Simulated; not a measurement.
# CH2, a composed functional: a self-consistent calculation at fixed positions

Program: an electronic-structure code (development build), plane waves with its own PAW datasets. The cell is a crystal's, with a point defect. It was generated, and needn't be a real material.

## Input

Lengths are in Å, energies in eV and positions fractional. Keys for the starting density, mixing and convergence are left out.

```yaml
crystal:
  lattice:
    - [-0.03459, 1.822194, 1.819665]
    - [1.810303, -0.013274, 1.798349]
    - [1.802893, 1.793468, -0.005863]
  atoms:
    - { symbol: C, position: [0.213492, 0.241931, 0.310887] }
    - { symbol: H, position: [0.823815, 0.756582, 0.684005] }
    - { symbol: H, position: [0.94378, 0.058379, 0.984559] }
kpoints:
  mp_grid: { grid: [8, 8, 8], shift: [0.5, 0.5, 0.0] }
magnetization:
  spin_polarized: false
scf:
  occupations: { method: fermi_dirac }
  lower_state_search: "off"
hamiltonian:
  pseudopotentials: { kind: paw }
  xc: { exchange: rpbe, correlation: none }
basis:
  ecutwfc: 420
```

## Result

- Free energy: -269.5619 eV per cell, -89.8540 eV per atom (its zero depends on the PAW datasets)
- Energy extrapolated to zero smearing: -269.5508 eV per cell
- Valence electrons: 6
- k-points at the start of the run: 256
- Spin: not polarised

Electrons near each atom are the smooth valence density's integral over a sphere (radii in Å: C 1.06, H 0.66). The spheres may overlap, only waves up to 11 Å⁻¹ are summed, and the values aren't ionic charges.

| Atom | Electrons |
|---|---|
| C 1 | 3.61 |
| H 2 | 0.61 |
| H 3 | 0.70 |

Long-wave Fourier components of the smooth valence density, as the integral over the cell of the density times exp(-iG·r), in electrons:

| h k l | d, Å | Re | Im |
|---|---|---|---|
| 1 0 0 | 2.130 | 0.89 | -0.80 |
| 0 1 0 | 2.097 | 0.47 | -1.06 |
| 0 0 1 | 2.086 | -0.24 | -0.76 |
| 1 1 1 | 2.077 | 0.50 | 0.92 |
| 0 1 1 | 1.823 | -0.83 | 0.06 |
| 1 0 1 | 1.814 | -0.92 | 0.31 |
| 1 1 0 | 1.812 | -0.79 | -0.07 |
| 1 -1 0 | 1.301 | 0.46 | 0.08 |
| 1 0 -1 | 1.295 | 0.35 | -0.03 |
| 2 1 1 | 1.287 | 0.45 | 0.00 |
| 0 1 -1 | 1.277 | 0.40 | -0.10 |
| 1 2 1 | 1.276 | 0.48 | -0.08 |
| 1 1 2 | 1.272 | 0.41 | 0.02 |
| 1 -1 -1 | 1.111 | -0.03 | 0.04 |

This state isn't known to be the ground state.
